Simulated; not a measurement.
# Cu2O4Cs2, LDA: a self-consistent calculation at fixed positions

Program: an electronic-structure code (development build), plane waves with its own PAW datasets. The cell is a slab in vacuum. It was generated, and needn't be a real material.

## Input

Lengths are in Å, energies in eV and positions fractional. Keys for the starting density, mixing and convergence are left out.

```yaml
crystal:
  lattice:
    - [6.533564, 0.0, 0.0]
    - [-0.203605, 5.616389, 0.0]
    - [0.0, 0.0, 16.117495]
  atoms:
    - { symbol: Cu, position: [0.11974, 0.796583, 0.148486] }
    - { symbol: Cu, position: [0.134852, 0.275374, 0.145247] }
    - { symbol: O, position: [0.96826, 0.012371, 0.170983] }
    - { symbol: O, position: [0.323419, 0.479247, 0.121487] }
    - { symbol: O, position: [0.289546, 0.010323, 0.110986] }
    - { symbol: O, position: [0.968469, 0.497719, 0.179118] }
    - { symbol: Cs, position: [0.598273, 0.760274, 0.230679] }
    - { symbol: Cs, position: [0.661911, 0.263082, 0.055804] }
kpoints:
  mp_grid: { grid: [3, 3, 1], shift: [0.5, 0.5, 0.0] }
magnetization:
  spin_polarized: false
scf:
  occupations: { method: gaussian, width: 0.2568 }
  lower_state_search: "off"
hamiltonian:
  pseudopotentials: { kind: paw }
  xc: lda
basis:
  ecutwfc: 420
```

## Result

- Free energy: -26337.6660 eV per cell, -3292.2083 eV per atom (its zero depends on the PAW datasets)
- Energy extrapolated to zero smearing: -26337.6571 eV per cell
- Valence electrons: 80
- k-points at the start of the run: 5
- Spin: not polarised

Electrons near each atom are the smooth valence density's integral over a sphere (radii in Å: Cu 1.40, O 0.95, Cs 1.40). The spheres may overlap, only waves up to 11 Å⁻¹ are summed, and the values aren't ionic charges.

| Atom | Electrons |
|---|---|
| Cu 1 | 20.07 |
| Cu 2 | 20.21 |
| O 3 | 5.72 |
| O 4 | 5.58 |
| O 5 | 5.61 |
| O 6 | 5.57 |
| Cs 7 | 6.68 |
| Cs 8 | 6.69 |

Long-wave Fourier components of the smooth valence density, as its integral over the cell times exp(-iG·r), in electrons:

| h k l | d, Å | Re | Im |
|---|---|---|---|
| 0 0 1 | 16.117 | 46.2 | -60.1 |
| 0 0 2 | 8.059 | -17.0 | -62.8 |
| 1 0 0 | 6.529 | 22.9 | -24.2 |
| 1 0 1 | 6.052 | -6.44 | -36.7 |
| 1 0 -1 | 6.052 | 32.2 | 3.86 |
| 0 1 0 | 5.616 | 2.07 | -2.15 |
| 0 0 3 | 5.372 | -48.6 | -19.4 |
| 0 1 1 | 5.304 | 3.86 | -8.11 |
| 0 1 -1 | 5.304 | -1.16 | -5.00 |
| 1 0 2 | 5.073 | -38.7 | -19.9 |
| 1 0 -2 | 5.073 | 16.8 | 28.9 |
| 0 1 2 | 4.608 | -4.51 | -11.8 |
| 0 1 -2 | 4.608 | 4.10 | -7.69 |
| 1 -1 0 | 4.336 | 3.51 | -0.98 |

This state isn't known to be the ground state.
